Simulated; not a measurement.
# Ru4Sb4, PBEsol: a self-consistent calculation at fixed positions

Program: an electronic-structure code (development build), plane waves with its own PAW datasets. The cell is strained, with displaced atoms. It was generated, and needn't be a real material.

## Input

Lengths are in Å, energies in eV and positions fractional. Keys for the starting density, mixing and convergence are left out.

```yaml
crystal:
  lattice:
    - [5.99284, -0.165239, -0.145492]
    - [-0.102631, 3.781368, -0.141638]
    - [-0.160598, -0.251718, 6.549515]
  atoms:
    - { symbol: Ru, position: [0.022887, 0.187071, 0.158473] }
    - { symbol: Ru, position: [0.500067, 0.771799, 0.722612] }
    - { symbol: Ru, position: [0.489338, 0.252998, 0.262262] }
    - { symbol: Ru, position: [0.015309, 0.84758, 0.831736] }
    - { symbol: Sb, position: [0.180748, 0.242319, 0.59057] }
    - { symbol: Sb, position: [0.304416, 0.82208, 0.037015] }
    - { symbol: Sb, position: [0.730033, 0.185196, 0.908497] }
    - { symbol: Sb, position: [0.789331, 0.780496, 0.397728] }
kpoints:
  mp_grid: { grid: [3, 5, 3], shift: [0.5, 0.5, 0.5] }
magnetization:
  spin_polarized: false
scf:
  occupations: { method: methfessel_paxton, width: 0.0761 }
  lower_state_search: "off"
hamiltonian:
  pseudopotentials: { kind: paw }
  xc: pbesol
basis:
  ecutwfc: 420
```

## Result

- Free energy: -48891.7295 eV per cell, -6111.4662 eV per atom (its zero depends on the PAW datasets)
- Energy extrapolated to zero smearing: -48891.7282 eV per cell
- Valence electrons: 124
- k-points at the start of the run: 23
- Spin: not polarised

Electrons near each atom are the smooth valence density's integral over a sphere (radii in Å: Ru 1.40, Sb 1.40). The spheres may overlap, only waves up to 11 Å⁻¹ are summed, and the values aren't ionic charges.

| Atom | Electrons |
|---|---|
| Ru 1 | 15.63 |
| Ru 2 | 15.52 |
| Ru 3 | 15.34 |
| Ru 4 | 16.10 |
| Sb 5 | 13.26 |
| Sb 6 | 14.16 |
| Sb 7 | 13.93 |
| Sb 8 | 13.17 |

Long-wave Fourier components of the smooth valence density, as its integral over the cell times exp(-iG·r), in electrons:

| h k l | d, Å | Re | Im |
|---|---|---|---|
| 0 0 1 | 6.529 | 13.5 | 3.60 |
| 1 0 0 | 5.980 | 2.39 | -2.86 |
| 1 0 -1 | 4.529 | 2.61 | -4.26 |
| 1 0 1 | 4.300 | 7.00 | -1.00 |
| 0 1 0 | 3.768 | 23.8 | -1.65 |
| 0 1 -1 | 3.380 | 29.8 | -4.32 |
| 1 -1 0 | 3.274 | 9.67 | 4.41 |
| 0 0 2 | 3.264 | -10.8 | 2.43 |
| 0 1 1 | 3.159 | -8.05 | 3.19 |
| 1 1 0 | 3.109 | 5.17 | -4.30 |
| 2 0 0 | 2.990 | 9.25 | -2.52 |
| 1 -1 1 | 2.974 | -32.7 | -7.35 |
| 1 0 -2 | 2.930 | 35.7 | -3.37 |
| 1 1 -1 | 2.912 | 24.2 | -8.28 |

This state isn't known to be the ground state.
